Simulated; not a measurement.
# AsF4, B3LYP: a self-consistent calculation at fixed positions

Program: an electronic-structure code (development build), plane waves with its own PAW datasets. The system is an isolated atom, molecule or cluster in a periodic box.

## Input

Lengths are in Å, energies in eV and positions fractional. Keys for the starting density, mixing and convergence are left out.

```yaml
crystal:
  lattice:
    - [12.86928, 0.0, 0.0]
    - [0.0, 12.86928, 0.0]
    - [0.0, 0.0, 12.86928]
  atoms:
    - { symbol: As, position: [0.5, 0.5, 0.5] }
    - { symbol: F, position: [0.577649697, 0.577649697, 0.577649697] }
    - { symbol: F, position: [0.577649697, 0.422350303, 0.422350303] }
    - { symbol: F, position: [0.422350303, 0.577649697, 0.422350303] }
    - { symbol: F, position: [0.422350303, 0.422350303, 0.577649697] }
kpoints:
  mp_grid: { grid: [1, 1, 1], shift: [0, 0, 0] }
magnetization:
  spin_polarized: false
scf:
  occupations: { method: fermi_dirac, width: 0.0116 }
hamiltonian:
  pseudopotentials: { kind: paw }
  xc: b3lyp
total_charge: 1
basis:
  ecutwfc: 420
```

## Result

- Free energy: -8098.7912 eV per cell, -1619.7582 eV per atom (its zero depends on the PAW datasets)
- Valence electrons: 42
- k-points at the start of the run: 1
- Spin: not polarised

Electrons near each atom are the smooth valence density's integral over a sphere (radii in Å: As 1.40, F 0.96). The spheres may overlap, only waves up to 11 Å⁻¹ are summed, and the values aren't ionic charges.

| Atom | Electrons |
|---|---|
| As 1 | 15.79 |
| F 2 | 6.65 |
| F 3 | 6.65 |
| F 4 | 6.65 |
| F 5 | 6.65 |

Long-wave Fourier components of the smooth valence density, as its integral over the cell times exp(-iG·r), in electrons:

| h k l | d, Å | Re | Im |
|---|---|---|---|
| 0 0 1 | 12.869 | -38.0 | 0.00 |
| 0 1 0 | 12.869 | -38.0 | 0.00 |
| 1 0 0 | 12.869 | -38.0 | 0.00 |
| 0 1 1 | 9.100 | 34.5 | 0.00 |
| 0 1 -1 | 9.100 | 34.5 | 0.00 |
| 1 0 1 | 9.100 | 34.5 | 0.00 |
| 1 0 -1 | 9.100 | 34.5 | 0.00 |
| 1 1 0 | 9.100 | 34.5 | 0.00 |
| 1 -1 0 | 9.100 | 34.5 | 0.00 |
| 1 1 1 | 7.430 | -31.5 | -2.76 |
| 1 1 -1 | 7.430 | -31.5 | 2.76 |
| 1 -1 1 | 7.430 | -31.5 | 2.76 |
| 1 -1 -1 | 7.430 | -31.5 | -2.76 |
| 0 0 2 | 6.435 | 27.5 | 0.00 |

This state isn't known to be the ground state.
